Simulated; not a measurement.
# Cl4PdLi2, PBE with spin-orbit coupling: a self-consistent calculation at fixed positions

Program: an electronic-structure code (development build), plane waves with its own PAW datasets. The cell is a known structure type with other elements put in, at an estimated volume. It was generated, and needn't be a real material.

## Input

Lengths are in Å, energies in eV and positions fractional. Keys for the starting density, mixing and convergence are left out.

```yaml
crystal:
  lattice:
    - [6.488324, 0.0, 0.0]
    - [0.0, 6.488324, 0.0]
    - [0.0, 0.0, 3.773544]
  atoms:
    - { symbol: Cl, position: [0.23323, 0.23323, 0.0] }
    - { symbol: Cl, position: [0.76677, 0.23323, 0.0] }
    - { symbol: Cl, position: [0.76677, 0.76677, 0.0] }
    - { symbol: Cl, position: [0.23323, 0.76677, 0.0] }
    - { symbol: Pd, position: [0.0, 0.0, 0.0] }
    - { symbol: Li, position: [0.5, 0.0, 0.5] }
    - { symbol: Li, position: [0.0, 0.5, 0.5] }
kpoints:
  mp_grid: { grid: [3, 3, 5], shift: [0.0, 0.0, 0.5] }
magnetization:
  noncollinear: true
  spin_orbit: true
scf:
  occupations: { method: fermi_dirac }
hamiltonian:
  pseudopotentials: { kind: paw_fr }
  xc: pbe
basis:
  ecutwfc: 420
```

## Result

- Free energy: -11709.2838 eV per cell, -1672.7548 eV per atom (its zero depends on the PAW datasets)
- Energy extrapolated to zero smearing: -11709.2837 eV per cell
- Valence electrons: 52
- k-points at the start of the run: 9
- Spin: spinor wavefunctions, with every site's spin moment under 0.01 μB

Electrons near each atom are the smooth valence density's integral over a sphere (radii in Å: Cl 1.28, Pd 1.40, Li 1.40). The spheres may overlap, only waves up to 11 Å⁻¹ are summed, and the values aren't ionic charges.

| Atom | Electrons |
|---|---|
| Cl 1 | 6.38 |
| Cl 2 | 6.38 |
| Cl 3 | 6.38 |
| Cl 4 | 6.38 |
| Pd 5 | 18.09 |
| Li 6 | 2.23 |
| Li 7 | 2.23 |

Long-wave Fourier components of the smooth valence density, as its integral over the cell times exp(-iG·r), in electrons:

| h k l | d, Å | Re | Im |
|---|---|---|---|
| 0 1 0 | 6.488 | 18.7 | 0.00 |
| 1 0 0 | 6.488 | 18.7 | 0.00 |
| 1 1 0 | 4.588 | 10.6 | 0.00 |
| 1 -1 0 | 4.588 | 10.6 | 0.00 |
| 0 0 1 | 3.773 | 27.7 | 0.00 |
| 0 1 1 | 3.262 | 13.9 | 0.00 |
| 0 1 -1 | 3.262 | 13.9 | 0.00 |
| 1 0 1 | 3.262 | 13.9 | 0.00 |
| 1 0 -1 | 3.262 | 13.9 | 0.00 |
| 0 2 0 | 3.244 | 0.67 | 0.00 |
| 2 0 0 | 3.244 | 0.67 | 0.00 |
| 1 1 1 | 2.914 | 14.8 | 0.00 |
| 1 1 -1 | 2.914 | 14.8 | 0.00 |
| 1 -1 1 | 2.914 | 14.8 | 0.00 |

This state isn't known to be the ground state.
